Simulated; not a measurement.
# Cr4S4, r2SCAN: a self-consistent calculation at fixed positions

Program: an electronic-structure code (development build), plane waves with its own PAW datasets. The cell is disordered. It was generated, and needn't be a real material.

## Input

Lengths are in Å, energies in eV and positions fractional. Keys for the starting density, mixing and convergence are left out.

```yaml
crystal:
  lattice:
    - [4.950864, -0.754899, -0.566388]
    - [0.314977, 5.309108, -0.436584]
    - [0.300608, 0.354783, 6.04673]
  atoms:
    - { symbol: Cr, position: [0.902228, 0.699922, 0.743781] }
    - { symbol: Cr, position: [0.086808, 0.545958, 0.300867] }
    - { symbol: Cr, position: [0.844908, 0.204646, 0.936418] }
    - { symbol: Cr, position: [0.333624, 0.954076, 0.037404] }
    - { symbol: S, position: [0.904271, 0.105343, 0.476951] }
    - { symbol: S, position: [0.605925, 0.719225, 0.358466] }
    - { symbol: S, position: [0.439649, 0.048274, 0.605392] }
    - { symbol: S, position: [0.380514, 0.501371, 0.696428] }
kpoints:
  mp_grid: { grid: [4, 4, 3], shift: [0.0, 0.0, 0.0] }
magnetization:
  spin_polarized: false
scf:
  occupations: { method: gaussian, width: 0.0111 }
  lower_state_search: "off"
hamiltonian:
  pseudopotentials: { kind: paw }
  xc: r2scan
basis:
  ecutwfc: 500
```

## Result

- Free energy: -17140.1734 eV per cell, -2142.5217 eV per atom (its zero depends on the PAW datasets)
- Energy extrapolated to zero smearing: -17140.1730 eV per cell
- Valence electrons: 80
- k-points at the start of the run: 26
- Spin: not polarised

Electrons near each atom are the smooth valence density's integral over a sphere (radii in Å: Cr 1.40, S 1.32). The spheres may overlap, only waves up to 11 Å⁻¹ are summed, and the values aren't ionic charges.

| Atom | Electrons |
|---|---|
| Cr 1 | 12.82 |
| Cr 2 | 12.78 |
| Cr 3 | 12.76 |
| Cr 4 | 12.75 |
| S 5 | 5.15 |
| S 6 | 5.23 |
| S 7 | 5.12 |
| S 8 | 5.12 |

Long-wave Fourier components of the smooth valence density, as the integral over the cell of the density times exp(-iG·r), in electrons:

| h k l | d, Å | Re | Im |
|---|---|---|---|
| 0 0 1 | 6.047 | 5.95 | 5.65 |
| 0 1 0 | 5.317 | 2.12 | 7.08 |
| 1 0 0 | 5.009 | 13.5 | 0.81 |
| 0 1 -1 | 4.046 | 11.8 | -11.2 |
| 1 0 -1 | 4.006 | 11.5 | -1.85 |
| 0 1 1 | 3.941 | 12.8 | -2.88 |
| 1 -1 0 | 3.808 | -18.0 | -0.66 |
| 1 0 1 | 3.724 | -12.2 | 0.12 |
| 1 1 0 | 3.503 | -6.70 | -0.44 |
| 1 -1 -1 | 3.278 | -19.4 | -13.1 |
| 1 -1 1 | 3.170 | -2.55 | 6.68 |
| 1 1 -1 | 3.126 | 11.6 | -16.1 |
| 0 0 2 | 3.023 | -1.27 | 6.55 |
| 1 1 1 | 2.944 | 4.54 | -9.29 |

This state isn't known to be the ground state. Spin polarisation was switched off, and a magnetic state may lie much lower.
